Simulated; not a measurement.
# Sc2O4Cu2, r2SCAN +U: a self-consistent calculation at fixed positions

Program: an electronic-structure code (development build), plane waves with its own PAW datasets. The cell is strained, with displaced atoms. It was generated, and needn't be a real material.

## Input

Lengths are in Å, energies in eV and positions fractional. Keys for the starting density, mixing and convergence are left out.

```yaml
crystal:
  lattice:
    - [1.607848, 2.776119, 0.003935]
    - [-1.611837, 2.778422, 0.000653]
    - [0.011528, 0.009303, 11.293465]
  atoms:
    - { symbol: Sc, position: [0.972204, 0.013582, 0.002151] }
    - { symbol: Sc, position: [0.02773, 0.996235, 0.500427] }
    - { symbol: O, position: [0.383497, 0.311145, 0.095381] }
    - { symbol: O, position: [0.65435, 0.688269, 0.583724] }
    - { symbol: O, position: [0.350655, 0.279252, 0.403511] }
    - { symbol: O, position: [0.671644, 0.629847, 0.901574] }
    - { symbol: Cu, position: [0.36416, 0.291354, 0.243135] }
    - { symbol: Cu, position: [0.601664, 0.666861, 0.742971] }
kpoints:
  mp_grid: { grid: [6, 6, 2], shift: [0.5, 0.5, 0.0] }
magnetization:
  spin_polarized: false
scf:
  occupations: { method: fermi_dirac }
hamiltonian:
  pseudopotentials: { kind: paw }
  xc: r2scan
  hubbard:
    projectors: all-electron-ortho-atomic
    sites: [{ species: Cu, l: d, u_eff: 2.95 }]
    double_counting: amf
basis:
  ecutwfc: 500
```

## Result

- Free energy: -19827.7407 eV per cell, -2478.4676 eV per atom (its zero depends on the PAW datasets)
- Energy extrapolated to zero smearing: -19827.7407 eV per cell
- Valence electrons: 84
- k-points at the start of the run: 36
- Spin: not polarised

Electrons near each atom are the smooth valence density's integral over a sphere (radii in Å: Sc 1.40, O 0.95, Cu 1.40). The spheres may overlap, only waves up to 11 Å⁻¹ are summed, and the values aren't ionic charges.

| Atom | Electrons |
|---|---|
| Sc 1 | 9.96 |
| Sc 2 | 10.07 |
| O 3 | 5.90 |
| O 4 | 5.85 |
| O 5 | 5.81 |
| O 6 | 5.79 |
| Cu 7 | 19.54 |
| Cu 8 | 19.12 |

Eigenvalues of the Hubbard occupation matrices (for one spin):

- Cu 7 3d: 0.82 0.99 0.99 1.00 1.00
- Cu 8 3d: 0.84 0.99 0.99 1.00 1.00

Long-wave Fourier components of the smooth valence density, as its integral over the cell times exp(-iG·r), in electrons:

| h k l | d, Å | Re | Im |
|---|---|---|---|
| 0 0 1 | 11.293 | -0.31 | -0.43 |
| 0 0 2 | 5.647 | -8.11 | -2.81 |
| 0 0 3 | 3.764 | -1.26 | -0.15 |
| 0 0 4 | 2.823 | 27.9 | 3.44 |
| 0 1 0 | 2.787 | -5.85 | -2.87 |
| 1 0 0 | 2.784 | -19.2 | -1.19 |
| 1 1 0 | 2.777 | -5.98 | -3.16 |
| 0 1 -1 | 2.707 | 32.1 | 2.11 |
| 0 1 1 | 2.705 | -35.1 | -7.01 |
| 1 0 1 | 2.704 | -26.0 | 0.43 |
| 1 0 -1 | 2.701 | 26.0 | 2.89 |
| 1 1 1 | 2.698 | 35.1 | 9.59 |
| 1 1 -1 | 2.696 | -31.2 | -3.53 |
| 0 1 -2 | 2.500 | 17.6 | 0.89 |

This state isn't known to be the ground state.
